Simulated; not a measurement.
# Ag4Ga4O8, r2SCAN: a self-consistent calculation at fixed positions

Program: an electronic-structure code (development build), plane waves with its own PAW datasets. The cell is disordered. It was generated, and needn't be a real material.

## Input

Lengths are in Å, energies in eV and positions fractional. Keys for the starting density, mixing and convergence are left out.

```yaml
crystal:
  lattice:
    - [6.107826, 0.132058, 0.332953]
    - [-0.37209, 6.596968, 0.294059]
    - [0.050697, -0.334097, 5.666692]
  atoms:
    - { symbol: Ag, position: [0.568882, 0.448725, 0.245951] }
    - { symbol: Ag, position: [0.729211, 0.078199, 0.569481] }
    - { symbol: Ag, position: [0.863901, 0.702317, 0.923733] }
    - { symbol: Ag, position: [0.319754, 0.783329, 0.05681] }
    - { symbol: Ga, position: [0.175823, 0.754643, 0.539408] }
    - { symbol: Ga, position: [0.673769, 0.062359, 0.078028] }
    - { symbol: Ga, position: [0.017218, 0.31437, 0.013808] }
    - { symbol: Ga, position: [0.328244, 0.405322, 0.682513] }
    - { symbol: O, position: [0.053019, 0.267889, 0.407065] }
    - { symbol: O, position: [0.034169, 0.984706, 0.293755] }
    - { symbol: O, position: [0.33652, 0.144562, 0.964639] }
    - { symbol: O, position: [0.94321, 0.533281, 0.3543] }
    - { symbol: O, position: [0.048068, 0.01969, 0.796414] }
    - { symbol: O, position: [0.33073, 0.06015, 0.64293] }
    - { symbol: O, position: [0.643547, 0.718132, 0.529127] }
    - { symbol: O, position: [0.685836, 0.400933, 0.772192] }
kpoints:
  mp_grid: { grid: [3, 3, 3], shift: [0.5, 0.5, 0.5] }
magnetization:
  spin_polarized: false
scf:
  occupations: { method: fermi_dirac }
  lower_state_search: "off"
hamiltonian:
  pseudopotentials: { kind: paw }
  xc: r2scan
basis:
  ecutwfc: 500
```

## Result

- Free energy: -50099.5889 eV per cell, -3131.2243 eV per atom (its zero depends on the PAW datasets)
- Energy extrapolated to zero smearing: -50099.4555 eV per cell
- Valence electrons: 176
- k-points at the start of the run: 14
- Spin: not polarised

Electrons near each atom are the smooth valence density's integral over a sphere (radii in Å: Ag 1.40, Ga 1.40, O 0.95). The spheres may overlap, only waves up to 11 Å⁻¹ are summed, and the values aren't ionic charges.

| Atom | Electrons |
|---|---|
| Ag 1 | 17.86 |
| Ag 2 | 17.83 |
| Ag 3 | 17.88 |
| Ag 4 | 17.86 |
| Ga 5 | 11.66 |
| Ga 6 | 11.74 |
| Ga 7 | 11.73 |
| Ga 8 | 11.68 |
| O 9 | 5.33 |
| O 10 | 5.40 |
| O 11 | 5.43 |
| O 12 | 5.37 |
| O 13 | 5.43 |
| O 14 | 5.37 |
| O 15 | 5.33 |
| O 16 | 5.42 |

Long-wave Fourier components of the smooth valence density, as the integral over the cell of the density times exp(-iG·r), in electrons:

| h k l | d, Å | Re | Im |
|---|---|---|---|
| 0 1 0 | 6.610 | 2.25 | 0.76 |
| 1 0 0 | 6.104 | 2.30 | 7.17 |
| 0 0 1 | 5.665 | 10.7 | 3.60 |
| 1 -1 0 | 4.556 | -4.22 | -3.85 |
| 1 1 0 | 4.416 | 15.8 | 7.10 |
| 0 1 -1 | 4.329 | -2.04 | -1.63 |
| 1 0 1 | 4.286 | 7.41 | 4.97 |
| 0 1 1 | 4.274 | -1.26 | 16.6 |
| 1 0 -1 | 4.030 | -1.94 | -6.87 |
| 1 -1 1 | 3.649 | -2.13 | -0.98 |
| 1 1 1 | 3.545 | -27.2 | -29.7 |
| 1 -1 -1 | 3.459 | -5.52 | -13.3 |
| 1 1 -1 | 3.424 | 1.78 | 1.04 |
| 0 2 0 | 3.305 | -2.60 | -1.92 |

This state isn't known to be the ground state.
